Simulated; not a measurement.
# Se2Pt2, r2SCAN: a self-consistent calculation at fixed positions

Program: an electronic-structure code (development build), plane waves with its own PAW datasets. The cell is a known structure type with other elements put in, then strained and with its atoms displaced. It was generated, and needn't be a real material.

## Input

Lengths are in Å, energies in eV and positions fractional. Keys for the starting density, mixing and convergence are left out.

```yaml
crystal:
  lattice:
    - [1.892605, 3.252082, 0.041605]
    - [-1.916698, 3.265992, 0.026669]
    - [0.039547, -2.089519, 7.545616]
  atoms:
    - { symbol: Se, position: [0.607976, 0.627467, 0.848969] }
    - { symbol: Se, position: [0.793864, 0.811829, 0.478969] }
    - { symbol: Pt, position: [0.985276, 0.969921, 0.991228] }
    - { symbol: Pt, position: [0.092749, 0.112404, 0.338853] }
kpoints:
  mp_grid: { grid: [6, 6, 3], shift: [0.5, 0.0, 0.5] }
magnetization:
  spin_polarized: false
scf:
  occupations: { method: cold, width: 0.0639 }
  lower_state_search: "off"
hamiltonian:
  pseudopotentials: { kind: paw }
  xc: r2scan
basis:
  ecutwfc: 500
```

## Result

- Free energy: -36029.2597 eV per cell, -9007.3149 eV per atom (its zero depends on the PAW datasets)
- Energy extrapolated to zero smearing: -36029.2598 eV per cell
- Valence electrons: 68
- k-points at the start of the run: 54
- Spin: not polarised

Electrons near each atom are the smooth valence density's integral over a sphere (radii in Å: Se 1.40, Pt 1.40). The spheres may overlap, only waves up to 11 Å⁻¹ are summed, and the values aren't ionic charges.

| Atom | Electrons |
|---|---|
| Se 1 | 15.19 |
| Se 2 | 15.18 |
| Pt 3 | 17.03 |
| Pt 4 | 17.03 |

Long-wave Fourier components of the smooth valence density, as its integral over the cell times exp(-iG·r), in electrons:

| h k l | d, Å | Re | Im |
|---|---|---|---|
| 0 0 1 | 7.567 | 1.66 | -2.95 |
| 0 0 2 | 3.784 | 15.1 | 27.9 |
| 0 1 0 | 3.267 | 16.7 | 13.4 |
| 1 0 0 | 3.252 | 15.5 | 12.8 |
| 1 1 -1 | 3.216 | 18.3 | -4.30 |
| 0 1 -1 | 3.165 | 9.34 | 14.1 |
| 1 1 0 | 3.150 | 6.25 | -11.9 |
| 1 0 -1 | 3.134 | 7.74 | 12.6 |
| 1 0 1 | 2.861 | -10.8 | -15.9 |
| 0 1 1 | 2.857 | -12.9 | -12.2 |
| 1 1 -2 | 2.800 | -16.2 | 14.1 |
| 1 1 1 | 2.675 | 17.0 | -4.16 |
| 0 1 -2 | 2.664 | 15.8 | 9.02 |
| 1 0 -2 | 2.635 | 14.7 | 8.67 |

This state isn't known to be the ground state.
